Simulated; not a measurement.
# SmGaNi2, PBE: a self-consistent calculation at fixed positions

Program: an electronic-structure code (development build), plane waves with its own PAW datasets. The cell is a known structure type with other elements put in, then strained and with its atoms displaced. It was generated, and needn't be a real material.

## Input

Lengths are in Å, energies in eV and positions fractional. Keys for the starting density, mixing and convergence are left out.

```yaml
crystal:
  lattice:
    - [-0.092867, 3.268384, 3.223039]
    - [3.313598, -0.081612, 3.211784]
    - [3.359569, 3.3031, -0.127583]
  atoms:
    - { symbol: Sm, position: [0.49597, 0.49446, 0.446062] }
    - { symbol: Ga, position: [0.992273, 0.996123, 0.954497] }
    - { symbol: Ni, position: [0.284764, 0.211132, 0.278961] }
    - { symbol: Ni, position: [0.768436, 0.722191, 0.759636] }
kpoints:
  mp_grid: { grid: [5, 5, 5], shift: [0.0, 0.5, 0.5] }
magnetization:
  spin_polarized: false
scf:
  occupations: { method: fermi_dirac }
  lower_state_search: "off"
hamiltonian:
  pseudopotentials: { kind: paw }
  xc: pbe
basis:
  ecutwfc: 420
```

## Result

- Free energy: -23703.3457 eV per cell, -5925.8364 eV per atom (its zero depends on the PAW datasets)
- Energy extrapolated to zero smearing: -23702.9555 eV per cell
- Valence electrons: 65
- k-points at the start of the run: 63
- Spin: not polarised

Electrons near each atom are the smooth valence density's integral over a sphere (radii in Å: Sm 1.40, Ga 1.40, Ni 1.38). The spheres may overlap, only waves up to 11 Å⁻¹ are summed, and the values aren't ionic charges.

| Atom | Electrons |
|---|---|
| Sm 1 | 13.82 |
| Ga 2 | 11.89 |
| Ni 3 | 17.46 |
| Ni 4 | 17.41 |

Long-wave Fourier components of the smooth valence density, as its integral over the cell times exp(-iG·r), in electrons:

| h k l | d, Å | Re | Im |
|---|---|---|---|
| 0 0 1 | 3.925 | -2.13 | -0.47 |
| 1 0 0 | 3.868 | -1.99 | 0.49 |
| 0 1 0 | 3.853 | 0.59 | 0.10 |
| 1 1 1 | 3.728 | 2.16 | -0.70 |
| 0 1 1 | 3.381 | -10.5 | 3.97 |
| 1 0 1 | 3.325 | -9.25 | 14.7 |
| 1 1 0 | 3.277 | -9.52 | 0.07 |
| 1 0 -1 | 2.404 | 38.0 | -5.01 |
| 1 -1 0 | 2.389 | 36.6 | -8.64 |
| 0 1 -1 | 2.377 | 36.3 | 3.72 |
| 1 1 2 | 2.353 | 33.9 | 4.34 |
| 1 2 1 | 2.305 | 35.9 | 8.53 |
| 2 1 1 | 2.294 | 35.1 | -0.04 |
| 1 -1 -1 | 2.055 | 2.35 | -0.12 |

This state isn't known to be the ground state.
